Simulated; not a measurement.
# Tm2Na2O6Si2, r2SCAN: a self-consistent calculation at fixed positions

Program: an electronic-structure code (development build), plane waves with its own PAW datasets. The cell is disordered. It was generated, and needn't be a real material.

## Input

Lengths are in Å, energies in eV and positions fractional. Keys for the starting density, mixing and convergence are left out.

```yaml
crystal:
  lattice:
    - [5.767276, 0.743807, -0.383399]
    - [-0.017576, 5.030466, -1.286714]
    - [0.342081, -0.604642, 6.02099]
  atoms:
    - { symbol: Tm, position: [0.588809, 0.174733, 0.278439] }
    - { symbol: Tm, position: [0.397296, 0.597566, 0.003834] }
    - { symbol: Na, position: [0.946144, 0.48165, 0.621014] }
    - { symbol: Na, position: [0.010488, 0.048462, 0.930767] }
    - { symbol: O, position: [0.086376, 0.901572, 0.456423] }
    - { symbol: O, position: [0.997415, 0.77573, 0.172162] }
    - { symbol: O, position: [0.814865, 0.805452, 0.401464] }
    - { symbol: O, position: [0.834481, 0.530449, 0.005215] }
    - { symbol: O, position: [0.670198, 0.068464, 0.647622] }
    - { symbol: O, position: [0.637556, 0.89907, 0.850666] }
    - { symbol: Si, position: [0.444682, 0.697025, 0.587665] }
    - { symbol: Si, position: [0.315923, 0.140203, 0.633579] }
kpoints:
  mp_grid: { grid: [3, 4, 3], shift: [0.5, 0.5, 0.5] }
magnetization:
  spin_polarized: false
scf:
  occupations: { method: fermi_dirac }
  lower_state_search: standard
hamiltonian:
  pseudopotentials: { kind: paw }
  xc: r2scan
basis:
  ecutwfc: 500
```

## Result

- Free energy: -33495.9057 eV per cell, -2791.3255 eV per atom (its zero depends on the PAW datasets)
- Energy extrapolated to zero smearing: -33495.6023 eV per cell
- Valence electrons: 108
- k-points at the start of the run: 18
- Spin: not polarised

Electrons near each atom are the smooth valence density's integral over a sphere (radii in Å: Tm 1.40, Na 1.40, O 0.95, Si 1.40). The spheres may overlap, only waves up to 11 Å⁻¹ are summed, and the values aren't ionic charges.

| Atom | Electrons |
|---|---|
| Tm 1 | 20.95 |
| Tm 2 | 20.93 |
| Na 3 | 8.38 |
| Na 4 | 8.42 |
| O 5 | 5.57 |
| O 6 | 5.52 |
| O 7 | 5.46 |
| O 8 | 5.50 |
| O 9 | 5.55 |
| O 10 | 5.60 |
| Si 11 | 3.51 |
| Si 12 | 3.73 |

Long-wave Fourier components of the smooth valence density, as its integral over the cell times exp(-iG·r), in electrons:

| h k l | d, Å | Re | Im |
|---|---|---|---|
| 1 0 0 | 5.771 | -12.6 | 13.3 |
| 0 0 1 | 5.691 | 12.2 | -8.48 |
| 0 1 0 | 4.831 | 4.16 | 6.44 |
| 0 1 -1 | 4.529 | -8.98 | 16.6 |
| 1 0 1 | 4.107 | -4.18 | 0.46 |
| 1 0 -1 | 4.000 | -14.1 | -20.5 |
| 1 1 0 | 3.983 | 12.6 | 21.7 |
| 1 1 -1 | 3.765 | -2.27 | 0.10 |
| 1 -1 0 | 3.477 | -6.92 | 1.51 |
| 1 -1 1 | 3.390 | -5.58 | 24.4 |
| 0 1 1 | 3.183 | -19.2 | 5.48 |
| 0 1 -2 | 2.931 | -19.6 | 6.17 |
| 1 1 1 | 2.920 | 38.6 | -14.6 |
| 2 0 0 | 2.885 | 20.8 | 0.90 |

This state isn't known to be the ground state.
